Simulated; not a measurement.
# Co2Si2Zn, a composed functional: a self-consistent calculation at fixed positions

Program: an electronic-structure code (development build), plane waves with its own PAW datasets. The cell is a known structure type with other elements put in, then strained and with its atoms displaced. It was generated, and needn't be a real material.

## Input

Lengths are in Å, energies in eV and positions fractional. Keys for the starting density, mixing and convergence are left out.

```yaml
crystal:
  lattice:
    - [-0.026135, 3.240197, 0.010445]
    - [3.163447, -0.026135, 0.029113]
    - [1.506655, 1.584787, -6.983893]
  atoms:
    - { symbol: Co, position: [0.368053, 0.392679, 0.243462] }
    - { symbol: Co, position: [0.644734, 0.64225, 0.75099] }
    - { symbol: Si, position: [0.784182, 0.228046, 0.495689] }
    - { symbol: Si, position: [0.251904, 0.761593, 0.50345] }
    - { symbol: Zn, position: [0.981925, 0.035946, 0.002493] }
kpoints:
  mp_grid: { grid: [4, 4, 2], shift: [0, 0, 0] }
magnetization:
  spin_polarized: false
scf:
  occupations: { method: fermi_dirac }
hamiltonian:
  pseudopotentials: { kind: paw }
  xc: { preset: r2scan0, exx: 0.364 }
basis:
  ecutwfc: 500
```

## Result

The hybrid ran on the mesh above. Its free energy and density were then corrected to a 6×6×3 mesh, by adding the change that an r2SCAN run showed between the two meshes.

- Free energy: -14851.7865 eV per cell, -2970.3573 eV per atom (its zero depends on the PAW datasets)
- Valence electrons: 54
- k-points at the start of the run: 20
- Spin: not polarised

Electrons near each atom are the smooth valence density's integral over a sphere (radii in Å: Co 1.39, Si 1.40, Zn 1.40). The spheres may overlap, only waves up to 11 Å⁻¹ are summed, and the values aren't ionic charges.

| Atom | Electrons |
|---|---|
| Co 1 | 16.73 |
| Co 2 | 16.76 |
| Si 3 | 4.26 |
| Si 4 | 4.24 |
| Zn 5 | 10.98 |

Long-wave Fourier components of the smooth valence density, as its integral over the cell times exp(-iG·r), in electrons:

| h k l | d, Å | Re | Im |
|---|---|---|---|
| 0 0 1 | 7.003 | 5.48 | -0.18 |
| 0 0 2 | 3.501 | -15.0 | -1.23 |
| 1 0 0 | 3.161 | -7.78 | 1.63 |
| 1 0 1 | 3.152 | -11.8 | 1.34 |
| 0 1 0 | 3.097 | -9.47 | 0.08 |
| 0 1 1 | 3.073 | -10.5 | -0.36 |
| 1 0 -1 | 2.670 | 25.5 | 0.03 |
| 1 0 2 | 2.653 | 22.5 | 0.56 |
| 0 1 -1 | 2.641 | 23.8 | -3.74 |
| 0 1 2 | 2.597 | 23.6 | -3.15 |
| 0 0 3 | 2.334 | 5.46 | -0.41 |
| 1 -1 0 | 2.282 | 27.3 | 3.93 |
| 1 1 1 | 2.245 | 27.2 | -3.63 |
| 1 -1 1 | 2.175 | 8.99 | 2.31 |

This state isn't known to be the ground state.
